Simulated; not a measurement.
# Ho2Bi2, r2SCAN: a self-consistent calculation at fixed positions

Program: an electronic-structure code (development build), plane waves with its own PAW datasets. The cell matches entry 9008643 of the Crystallography Open Database, at 1.004 times its volume per atom.

## Input

Lengths are in Å, energies in eV and positions fractional. Keys for the starting density, mixing and convergence are left out.

```yaml
crystal:
  lattice:
    - [3.11816018, 6.23632036, 3.11816018]
    - [3.11816018, 0.0, 3.11816018]
    - [-3.11816018, 0.0, 3.11816018]
  atoms:
    - { symbol: Ho, position: [0.0, 0.0, 0.0], spin: 4.0 }
    - { symbol: Ho, position: [0.5, 0.0, 0.5], spin: -4.0 }
    - { symbol: Bi, position: [0.0, 0.5, 0.5] }
    - { symbol: Bi, position: [0.5, 0.5, 0.0] }
kpoints:
  mp_grid: { grid: [3, 5, 4], shift: [0.5, 0.5, 0.0] }
magnetization:
  spin_polarized: true
scf:
  occupations: { method: fermi_dirac }
hamiltonian:
  pseudopotentials: { kind: paw }
  xc: r2scan
basis:
  ecutwfc: 500
```

## Result

- Free energy: -47490.3646 eV per cell, -11872.5911 eV per atom (its zero depends on the PAW datasets)
- Energy extrapolated to zero smearing: -47490.3212 eV per cell
- Valence electrons: 72
- k-points at the start of the run: 31 (the crystal's symmetry wasn't imposed)
- Spin: collinear
- Total spin moment of the cell: about 0.0 μB

Electrons near each atom are the smooth valence density's integral over a sphere (radii in Å: Ho 1.40, Bi 1.40). The spheres may overlap, only waves up to 11 Å⁻¹ are summed, and the values aren't ionic charges. The spin moments are the program's own, from other spheres that don't overlap.

| Atom | Electrons | Spin moment, μB |
|---|---|---|
| Ho 1 | 18.75 | 3.84 |
| Ho 2 | 18.75 | -3.84 |
| Bi 3 | 13.15 | -0.01 |
| Bi 4 | 13.15 | 0.01 |

Long-wave Fourier components of the smooth valence density, as its integral over the cell times exp(-iG·r), in electrons:

| h k l | d, Å | Re | Im |
|---|---|---|---|
| 1 0 1 | 3.600 | 10.9 | 0.00 |
| 0 1 0 | 3.600 | 11.0 | 0.00 |
| 1 0 -1 | 3.600 | 10.9 | 0.00 |
| 2 1 0 | 3.600 | 10.9 | 0.00 |
| 1 1 1 | 3.118 | 44.0 | 0.00 |
| 1 1 -1 | 3.118 | 44.0 | 0.00 |
| 2 0 0 | 3.118 | 44.0 | 0.00 |
| 0 0 2 | 2.205 | 31.0 | 0.00 |
| 1 -1 1 | 2.205 | 31.0 | 0.00 |
| 1 -1 -1 | 2.205 | 31.0 | 0.00 |
| 2 2 0 | 2.205 | 31.0 | 0.00 |
| 3 1 1 | 2.205 | 31.0 | 0.00 |
| 3 1 -1 | 2.205 | 31.0 | 0.00 |
| 0 1 2 | 1.880 | 9.79 | 0.00 |

This state isn't known to be the ground state. An open f shell has many self-consistent states, and a run often ends in a higher one.
